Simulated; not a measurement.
# SmO, PBE +U with spin-orbit coupling: a self-consistent calculation at fixed positions

Program: an electronic-structure code (development build), plane waves with its own PAW datasets. The cell is a known structure type with other elements put in, at an estimated volume. It was generated, and needn't be a real material.

## Input

Lengths are in Å, energies in eV and positions fractional. Keys for the starting density, mixing and convergence are left out.

```yaml
crystal:
  lattice:
    - [0.0, 2.57621426, 2.57621426]
    - [2.57621426, 0.0, 2.57621426]
    - [2.57621426, 2.57621426, 0.0]
  atoms:
    - { symbol: Sm, position: [0.0, 0.0, 0.0] }
    - { symbol: O, position: [0.5, 0.5, 0.5] }
kpoints:
  mp_grid: { grid: [6, 6, 6], shift: [0.0, 0.0, 0.0] }
magnetization:
  noncollinear: true
  spin_orbit: true
scf:
  occupations: { method: fermi_dirac }
hamiltonian:
  pseudopotentials: { kind: paw_fr }
  xc: pbe
  hubbard:
    projectors: all-electron-ortho-atomic
    sites: [{ species: Sm, l: f, u_eff: 4.68 }]
basis:
  ecutwfc: 420
```

## Result

- Free energy: -8818.8027 eV per cell, -4409.4013 eV per atom (its zero depends on the PAW datasets)
- Energy extrapolated to zero smearing: -8818.7852 eV per cell
- Valence electrons: 22
- k-points at the start of the run: 16
- Spin: spinor wavefunctions, with every site's spin moment under 0.01 μB

Electrons near each atom are the smooth valence density's integral over a sphere (radii in Å: Sm 1.40, O 0.95). The spheres may overlap, only waves up to 11 Å⁻¹ are summed, and the values aren't ionic charges.

| Atom | Electrons |
|---|---|
| Sm 1 | 13.82 |
| O 2 | 5.60 |

Eigenvalues of the Hubbard occupation matrices (spin and orbital together):

- Sm 1 4f: 0.00 0.00 0.01 0.01 0.01 0.01 0.01 0.01 0.96 0.96 0.96 0.96 0.96 0.96

Long-wave Fourier components of the smooth valence density, as its integral over the cell times exp(-iG·r), in electrons:

| h k l | d, Å | Re | Im |
|---|---|---|---|
| 0 0 1 | 2.975 | 4.24 | 0.00 |
| 0 1 0 | 2.975 | 4.24 | 0.00 |
| 1 0 0 | 2.975 | 4.24 | 0.00 |
| 1 1 1 | 2.975 | 4.24 | 0.00 |
| 0 1 1 | 2.576 | 11.6 | 0.00 |
| 1 0 1 | 2.576 | 11.6 | 0.00 |
| 1 1 0 | 2.576 | 11.6 | 0.00 |
| 0 1 -1 | 1.822 | 6.91 | 0.00 |
| 1 0 -1 | 1.822 | 6.91 | 0.00 |
| 1 1 2 | 1.822 | 6.91 | 0.00 |
| 1 2 1 | 1.822 | 6.91 | 0.00 |
| 1 -1 0 | 1.822 | 6.91 | 0.00 |
| 2 1 1 | 1.822 | 6.91 | 0.00 |
| 0 1 2 | 1.554 | 1.10 | 0.00 |

A later search on this cell and these settings reached a state 2079 meV per atom lower, so the state above isn't the ground state. An open f shell has many self-consistent states, and a run often ends in a higher one.
